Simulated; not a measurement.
# K4S6Ge2, r2SCAN: a self-consistent calculation at fixed positions

Program: an electronic-structure code (development build), plane waves with its own PAW datasets. The cell is a known structure type with other elements put in, at an estimated volume, with no exact symmetry. It was generated, and needn't be a real material.

## Input

Lengths are in Å, energies in eV and positions fractional. Keys for the starting density, mixing and convergence are left out.

```yaml
crystal:
  lattice:
    - [-0.09567898, 6.62888791, 0.01111587]
    - [6.88370476, -3.40756802, -0.03108258]
    - [-1.29801124, 3.31905062, -8.0982083]
  atoms:
    - { symbol: K, position: [0.805341, 0.437273, 0.82038] }
    - { symbol: K, position: [0.201341, 0.569252, 0.17215] }
    - { symbol: S, position: [0.107701, 0.80925, 0.59366] }
    - { symbol: S, position: [0.893352, 0.183607, 0.403101] }
    - { symbol: Ge, position: [0.109682, 0.050826, 0.814745] }
    - { symbol: Ge, position: [0.882318, 0.948324, 0.184225] }
    - { symbol: S, position: [0.288283, 0.999016, 0.994354] }
    - { symbol: S, position: [0.715015, 0.001077, 0.995779] }
    - { symbol: K, position: [0.584553, 0.804859, 0.637944] }
    - { symbol: K, position: [0.410313, 0.198268, 0.373182] }
    - { symbol: S, position: [0.294567, 0.372501, 0.775892] }
    - { symbol: S, position: [0.695508, 0.62369, 0.224785] }
kpoints:
  mp_grid: { grid: [3, 3, 3], shift: [0.0, 0.0, 0.0] }
magnetization:
  spin_polarized: false
scf:
  occupations: { method: fermi_dirac, width: 0.0276 }
  lower_state_search: "off"
hamiltonian:
  pseudopotentials: { kind: paw }
  xc: r2scan
basis:
  ecutwfc: 500
```

## Result

- Free energy: -20222.6349 eV per cell, -1685.2196 eV per atom (its zero depends on the PAW datasets)
- Energy extrapolated to zero smearing: -20222.6349 eV per cell
- Valence electrons: 100
- k-points at the start of the run: 14
- Spin: not polarised

Electrons near each atom are the smooth valence density's integral over a sphere (radii in Å: K 1.40, S 1.32, Ge 1.40). The spheres may overlap, only waves up to 11 Å⁻¹ are summed, and the values aren't ionic charges.

| Atom | Electrons |
|---|---|
| K 1 | 7.80 |
| K 2 | 7.80 |
| S 3 | 5.27 |
| S 4 | 5.29 |
| Ge 5 | 12.95 |
| Ge 6 | 12.92 |
| S 7 | 5.23 |
| S 8 | 5.25 |
| K 9 | 7.81 |
| K 10 | 7.80 |
| S 11 | 5.28 |
| S 12 | 5.26 |

Long-wave Fourier components of the smooth valence density, as its integral over the cell times exp(-iG·r), in electrons:

| h k l | d, Å | Re | Im |
|---|---|---|---|
| 0 0 1 | 8.108 | 10.3 | 0.83 |
| 0 1 0 | 6.758 | 21.9 | 0.32 |
| 1 -1 1 | 5.762 | 12.5 | 0.46 |
| 1 0 0 | 5.656 | 13.1 | 0.05 |
| 0 1 -1 | 5.619 | 1.47 | 0.25 |
| 1 -1 0 | 5.529 | 19.5 | 0.82 |
| 1 0 1 | 5.416 | 18.1 | 0.72 |
| 0 1 1 | 4.848 | 8.70 | 0.71 |
| 1 -1 2 | 4.154 | -0.93 | -0.36 |
| 1 0 -1 | 4.122 | 0.22 | -0.16 |
| 0 0 2 | 4.054 | -20.2 | 0.21 |
| 1 -1 -1 | 3.900 | -4.13 | 0.98 |
| 1 0 2 | 3.853 | -4.62 | -0.70 |
| 1 -2 1 | 3.781 | 2.66 | -0.06 |

This state isn't known to be the ground state.
